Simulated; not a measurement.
# Sr2Ti3Se2O2, a composed functional +U: a self-consistent calculation at fixed positions

Program: an electronic-structure code (development build), plane waves with its own PAW datasets. The cell is a known structure type with other elements put in, at an estimated volume. It was generated, and needn't be a real material.

## Input

Lengths are in Å, energies in eV and positions fractional. Keys for the starting density, mixing and convergence are left out.

```yaml
crystal:
  lattice:
    - [0.0, 4.003809, 0.0]
    - [4.003809, 0.0, 0.0]
    - [2.0019045, 2.0019045, -9.30349241]
  atoms:
    - { symbol: Sr, position: [0.5921, 0.5921, 0.8158] }
    - { symbol: Sr, position: [0.4079, 0.4079, 0.1842] }
    - { symbol: Ti, position: [0.0, 0.0, 0.0] }
    - { symbol: Se, position: [0.171, 0.171, 0.658] }
    - { symbol: Se, position: [0.829, 0.829, 0.342] }
    - { symbol: Ti, position: [0.25, 0.75, 0.5] }
    - { symbol: Ti, position: [0.75, 0.25, 0.5] }
    - { symbol: O, position: [0.0, 0.5, 0.0] }
    - { symbol: O, position: [0.5, 0.0, 0.0] }
kpoints:
  mp_grid: { grid: [5, 5, 2], shift: [0.5, 0.5, 0.0] }
magnetization:
  spin_polarized: false
scf:
  occupations: { method: fermi_dirac }
  lower_state_search: "off"
hamiltonian:
  pseudopotentials: { kind: paw }
  xc: { exchange: b88, correlation: lyp }
  hubbard: { projectors: atomic, sites: [{ species: Ti, l: d, u_eff: 4.89 }] }
basis:
  ecutwfc: 420
```

## Result

- Free energy: -26723.5394 eV per cell, -2969.2822 eV per atom (its zero depends on the PAW datasets)
- Energy extrapolated to zero smearing: -26723.4761 eV per cell
- Valence electrons: 100
- k-points at the start of the run: 18
- Spin: not polarised

Electrons near each atom are the smooth valence density's integral over a sphere (radii in Å: Sr 1.40, Ti 1.40, Se 1.40, O 0.95). The spheres may overlap, only waves up to 11 Å⁻¹ are summed, and the values aren't ionic charges.

| Atom | Electrons |
|---|---|
| Sr 1 | 8.17 |
| Sr 2 | 8.17 |
| Ti 3 | 11.43 |
| Se 4 | 15.45 |
| Se 5 | 15.45 |
| Ti 6 | 11.33 |
| Ti 7 | 11.33 |
| O 8 | 5.78 |
| O 9 | 5.78 |

Eigenvalues of the Hubbard occupation matrices (for one spin):

- Ti 3 3d: 0.14 0.14 0.21 0.42 0.82
- Ti 6 3d: 0.28 0.37 0.37 0.42 0.71
- Ti 7 3d: 0.28 0.37 0.37 0.42 0.71

Long-wave Fourier components of the smooth valence density, as its integral over the cell times exp(-iG·r), in electrons:

| h k l | d, Å | Re | Im |
|---|---|---|---|
| 0 0 1 | 9.303 | -9.18 | 0.00 |
| 0 0 2 | 4.652 | 19.2 | 0.00 |
| 0 1 0 | 3.914 | 10.5 | 0.00 |
| 0 1 1 | 3.914 | 10.5 | 0.00 |
| 1 0 0 | 3.914 | 10.5 | 0.00 |
| 1 0 1 | 3.914 | 10.5 | 0.00 |
| 0 1 2 | 3.364 | -13.7 | 0.00 |
| 0 1 -1 | 3.364 | -13.7 | 0.00 |
| 1 0 2 | 3.364 | -13.7 | 0.00 |
| 1 0 -1 | 3.364 | -13.7 | 0.00 |
| 0 0 3 | 3.101 | 14.2 | 0.00 |
| 1 1 1 | 2.831 | 14.1 | 0.00 |
| 1 -1 0 | 2.831 | 14.1 | 0.00 |
| 0 1 3 | 2.726 | 27.1 | 0.00 |

A later search on this cell and these settings reached a state 2.9 meV per atom lower, so the state above isn't the ground state.
